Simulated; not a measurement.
# Ta2B4, RPBE: a self-consistent calculation at fixed positions

Program: an electronic-structure code (development build), plane waves with its own PAW datasets. The cell is a known structure type with other elements put in, at an estimated volume, with no exact symmetry. It was generated, and needn't be a real material.

## Input

Lengths are in Å, energies in eV and positions fractional. Keys for the starting density, mixing and convergence are left out.

```yaml
crystal:
  lattice:
    - [4.73526511, 2.72457322, -0.01246512]
    - [-1.59215351, 2.74835876, -0.01343334]
    - [0.00050355, -0.01586135, 3.28644805]
  atoms:
    - { symbol: Ta, position: [0.998023, 0.986871, 0.019129] }
    - { symbol: Ta, position: [0.499568, 0.497653, 0.994239] }
    - { symbol: B, position: [0.162304, 0.491623, 0.500766] }
    - { symbol: B, position: [0.670069, 0.000412, 0.489377] }
    - { symbol: B, position: [0.330354, 0.979479, 0.501126] }
    - { symbol: B, position: [0.831661, 0.495593, 0.507711] }
kpoints:
  mp_grid: { grid: [4, 6, 6], shift: [0.5, 0.5, 0.5] }
magnetization:
  spin_polarized: false
scf:
  occupations: { method: fermi_dirac }
  lower_state_search: "off"
hamiltonian:
  pseudopotentials: { kind: paw }
  xc: rpbe
basis:
  ecutwfc: 420
```

## Result

- Free energy: -20521.3595 eV per cell, -3420.2266 eV per atom (its zero depends on the PAW datasets)
- Energy extrapolated to zero smearing: -20521.3221 eV per cell
- Valence electrons: 38
- k-points at the start of the run: 72
- Spin: not polarised

Electrons near each atom are the smooth valence density's integral over a sphere (radii in Å: Ta 1.40, B 1.15). The spheres may overlap, only waves up to 11 Å⁻¹ are summed, and the values aren't ionic charges.

| Atom | Electrons |
|---|---|
| Ta 1 | 11.54 |
| Ta 2 | 11.50 |
| B 3 | 3.33 |
| B 4 | 3.33 |
| B 5 | 3.30 |
| B 6 | 3.36 |

Long-wave Fourier components of the smooth valence density, as the integral over the cell of the density times exp(-iG·r), in electrons:

| h k l | d, Å | Re | Im |
|---|---|---|---|
| 1 0 0 | 5.463 | 0.12 | 0.15 |
| 0 0 1 | 3.286 | 8.22 | -0.64 |
| 0 1 0 | 3.176 | -0.03 | 0.56 |
| 1 0 -1 | 2.822 | -0.16 | 0.95 |
| 1 0 1 | 2.810 | -0.06 | -0.87 |
| 1 -1 0 | 2.749 | 9.19 | -0.37 |
| 1 1 0 | 2.742 | 9.39 | 0.52 |
| 2 0 0 | 2.732 | 9.17 | 0.14 |
| 0 1 -1 | 2.294 | -0.07 | 1.07 |
| 0 1 1 | 2.274 | 0.02 | -0.55 |
| 1 1 -1 | 2.116 | 8.71 | 0.82 |
| 1 -1 1 | 2.114 | 9.01 | -0.69 |
| 2 0 -1 | 2.105 | 8.92 | 0.45 |
| 1 -1 -1 | 2.103 | 8.81 | -0.05 |

This state isn't known to be the ground state.
